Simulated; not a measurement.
# Sn8Ru2Li2, RPBE: a self-consistent calculation at fixed positions

Program: an electronic-structure code (development build), plane waves with its own PAW datasets. The cell is a slab in vacuum. It was generated, and needn't be a real material.

## Input

Lengths are in Å, energies in eV and positions fractional. Keys for the starting density, mixing and convergence are left out.

```yaml
crystal:
  lattice:
    - [6.738801, 0.0, 0.0]
    - [-0.346112, -6.723982, 0.0]
    - [0.0, 0.0, 18.226604]
  atoms:
    - { symbol: Sn, position: [0.704648, 0.898462, 0.126147] }
    - { symbol: Sn, position: [0.173698, 0.747103, 0.124694] }
    - { symbol: Sn, position: [0.384736, 0.244619, 0.116837] }
    - { symbol: Sn, position: [0.875794, 0.409207, 0.129127] }
    - { symbol: Sn, position: [0.648629, 0.245133, 0.26363] }
    - { symbol: Sn, position: [0.171571, 0.437709, 0.263371] }
    - { symbol: Sn, position: [0.340823, 0.902056, 0.2618] }
    - { symbol: Sn, position: [0.821182, 0.751231, 0.26297] }
    - { symbol: Ru, position: [0.522723, 0.579475, 0.193363] }
    - { symbol: Ru, position: [0.008713, 0.067759, 0.193749] }
    - { symbol: Li, position: [0.055235, 0.0906, 0.048285] }
    - { symbol: Li, position: [0.554247, 0.565734, 0.040806] }
kpoints:
  mp_grid: { grid: [3, 3, 1], shift: [0.0, 0.5, 0.0] }
magnetization:
  spin_polarized: false
scf:
  occupations: { method: fermi_dirac }
  lower_state_search: "off"
hamiltonian:
  pseudopotentials: { kind: paw }
  xc: rpbe
basis:
  ecutwfc: 420
```

## Result

- Free energy: -60444.3550 eV per cell, -5037.0296 eV per atom (its zero depends on the PAW datasets)
- Energy extrapolated to zero smearing: -60444.2044 eV per cell
- Valence electrons: 150
- k-points at the start of the run: 5
- Spin: not polarised

Electrons near each atom are the smooth valence density's integral over a sphere (radii in Å: Sn 1.40, Ru 1.40, Li 1.40). The spheres may overlap, only waves up to 11 Å⁻¹ are summed, and the values aren't ionic charges.

| Atom | Electrons |
|---|---|
| Sn 1 | 12.34 |
| Sn 2 | 12.25 |
| Sn 3 | 12.21 |
| Sn 4 | 12.26 |
| Sn 5 | 12.17 |
| Sn 6 | 12.15 |
| Sn 7 | 12.20 |
| Sn 8 | 12.28 |
| Ru 9 | 15.23 |
| Ru 10 | 15.16 |
| Li 11 | 2.63 |
| Li 12 | 2.53 |

Long-wave Fourier components of the smooth valence density, as its integral over the cell times exp(-iG·r), in electrons:

| h k l | d, Å | Re | Im |
|---|---|---|---|
| 0 0 1 | 18.227 | 51.1 | -125 |
| 0 0 2 | 9.113 | -69.2 | -66.4 |
| 1 0 0 | 6.730 | -0.92 | 2.41 |
| 0 1 0 | 6.724 | -0.82 | 3.67 |
| 1 0 1 | 6.313 | 3.31 | 1.63 |
| 1 0 -1 | 6.313 | -1.50 | -0.03 |
| 0 1 1 | 6.308 | 4.00 | 0.76 |
| 0 1 -1 | 6.308 | -3.84 | -0.60 |
| 0 0 3 | 6.075 | -43.1 | 21.8 |
| 1 0 2 | 5.414 | 3.03 | -4.28 |
| 1 0 -2 | 5.414 | -0.81 | 0.13 |
| 0 1 2 | 5.411 | 1.45 | -4.45 |
| 0 1 -2 | 5.411 | -0.34 | -3.70 |
| 1 -1 0 | 4.884 | 8.65 | 0.43 |

This state isn't known to be the ground state.
